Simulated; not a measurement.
# B2Fe2Ho, r2SCAN +U: a self-consistent calculation at fixed positions

Program: an electronic-structure code (development build), plane waves with its own PAW datasets. The cell is strained, with displaced atoms. It was generated, and needn't be a real material.

## Input

Lengths are in Å, energies in eV and positions fractional. Keys for the starting density, mixing and convergence are left out.

```yaml
crystal:
  lattice:
    - [0.089632, 3.546936, -0.066162]
    - [3.465447, 0.089632, 0.038908]
    - [1.725554, 1.906684, -4.754029]
  atoms:
    - { symbol: B, position: [0.370828, 0.392483, 0.245896] }
    - { symbol: B, position: [0.622326, 0.57131, 0.763697] }
    - { symbol: Fe, position: [0.779183, 0.217252, 0.50068], spin: 4.0 }
    - { symbol: Fe, position: [0.254977, 0.707858, 0.515615], spin: 4.0 }
    - { symbol: Ho, position: [0.024556, 0.993062, 0.972137], spin: 4.0 }
kpoints:
  mp_grid: { grid: [6, 6, 4], shift: [0.5, 0.0, 0.0] }
magnetization:
  spin_polarized: true
scf:
  occupations: { method: gaussian, width: 0.2273 }
  lower_state_search: full
hamiltonian:
  pseudopotentials: { kind: paw }
  xc: r2scan
  hubbard:
    projectors: all-electron-ortho-atomic
    sites:
      - { species: Fe, l: d, u_eff: 3.06 }
      - { species: Ho, l: f, u_eff: 5.66 }
basis:
  ecutwfc: 500
```

## Result

- Free energy: -20613.1880 eV per cell, -4122.6376 eV per atom (its zero depends on the PAW datasets)
- Energy extrapolated to zero smearing: -20613.1562 eV per cell
- Valence electrons: 59
- k-points at the start of the run: 72
- Spin: collinear
- Total spin moment of the cell: about -0.3 μB

Electrons near each atom are the smooth valence density's integral over a sphere (radii in Å: B 1.15, Fe 1.40, Ho 1.40). The spheres may overlap, only waves up to 11 Å⁻¹ are summed, and the values aren't ionic charges. The spin moments are the program's own, from other spheres that don't overlap.

| Atom | Electrons | Spin moment, μB |
|---|---|---|
| B 1 | 2.91 | 0.17 |
| B 2 | 2.99 | 0.17 |
| Fe 3 | 16.32 | -2.45 |
| Fe 4 | 16.35 | -2.38 |
| Ho 5 | 19.02 | 4.11 |

Long-wave Fourier components of the smooth valence density, as its integral over the cell times exp(-iG·r), in electrons:

| h k l | d, Å | Re | Im |
|---|---|---|---|
| 0 0 1 | 4.737 | -10.5 | 4.40 |
| 1 0 1 | 3.360 | 11.3 | 0.42 |
| 1 0 0 | 3.276 | 13.7 | -2.45 |
| 0 1 0 | 3.276 | 10.8 | 0.16 |
| 0 1 1 | 3.227 | 11.6 | 2.83 |
| 1 1 1 | 2.542 | -6.72 | -0.60 |
| 1 -1 0 | 2.414 | -5.81 | 4.28 |
| 1 0 2 | 2.403 | 11.8 | 2.20 |
| 0 0 2 | 2.369 | 27.8 | 1.91 |
| 0 1 -1 | 2.361 | 13.2 | -0.89 |
| 1 0 -1 | 2.314 | 8.98 | -3.25 |
| 0 1 2 | 2.306 | 12.4 | 4.32 |
| 1 1 2 | 2.249 | 28.6 | 2.95 |
| 1 1 0 | 2.231 | 28.9 | 1.24 |

This state isn't known to be the ground state. An open f shell has many self-consistent states, and a run often ends in a higher one.
